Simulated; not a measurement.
# Rh3Pa, PBE: a self-consistent calculation at fixed positions

Program: an electronic-structure code (development build), plane waves with its own PAW datasets. The cell matches entry 1523566 of the Crystallography Open Database, at 1.044 times its volume per atom.

## Input

Lengths are in Å, energies in eV and positions fractional. Keys for the starting density, mixing and convergence are left out.

```yaml
crystal:
  lattice:
    - [4.094662, 0.0, 0.0]
    - [0.0, 4.094662, 0.0]
    - [0.0, 0.0, 4.094662]
  atoms:
    - { symbol: Rh, position: [0.0, 0.5, 0.5] }
    - { symbol: Rh, position: [0.5, 0.0, 0.5] }
    - { symbol: Rh, position: [0.5, 0.5, 0.0] }
    - { symbol: Pa, position: [0.0, 0.0, 0.0] }
kpoints:
  mp_grid: { grid: [5, 5, 5], shift: [0.5, 0.5, 0.5] }
magnetization:
  spin_polarized: false
scf:
  occupations: { method: methfessel_paxton, width: 0.1097 }
  lower_state_search: "off"
hamiltonian:
  pseudopotentials: { kind: paw }
  xc: pbe
basis:
  ecutwfc: 420
```

## Result

- Free energy: -32859.9581 eV per cell, -8214.9895 eV per atom (its zero depends on the PAW datasets)
- Energy extrapolated to zero smearing: -32859.9562 eV per cell
- Valence electrons: 64
- k-points at the start of the run: 10
- Spin: not polarised

Electrons near each atom are the smooth valence density's integral over a sphere (radii in Å: Rh 1.40, Pa 1.40). The spheres may overlap, only waves up to 11 Å⁻¹ are summed, and the values aren't ionic charges.

| Atom | Electrons |
|---|---|
| Rh 1 | 16.33 |
| Rh 2 | 16.33 |
| Rh 3 | 16.33 |
| Pa 4 | 9.88 |

Long-wave Fourier components of the smooth valence density, as its integral over the cell times exp(-iG·r), in electrons:

| h k l | d, Å | Re | Im |
|---|---|---|---|
| 0 0 1 | 4.095 | -5.85 | 0.00 |
| 0 1 0 | 4.095 | -5.85 | 0.00 |
| 1 0 0 | 4.095 | -5.85 | 0.00 |
| 0 1 1 | 2.895 | -6.02 | 0.00 |
| 0 1 -1 | 2.895 | -6.02 | 0.00 |
| 1 0 1 | 2.895 | -6.02 | 0.00 |
| 1 0 -1 | 2.895 | -6.02 | 0.00 |
| 1 1 0 | 2.895 | -6.02 | 0.00 |
| 1 -1 0 | 2.895 | -6.02 | 0.00 |
| 1 1 1 | 2.364 | 27.8 | 0.00 |
| 1 1 -1 | 2.364 | 27.8 | 0.00 |
| 1 -1 1 | 2.364 | 27.8 | 0.00 |
| 1 -1 -1 | 2.364 | 27.8 | 0.00 |
| 0 0 2 | 2.047 | 22.4 | 0.00 |

This state isn't known to be the ground state.
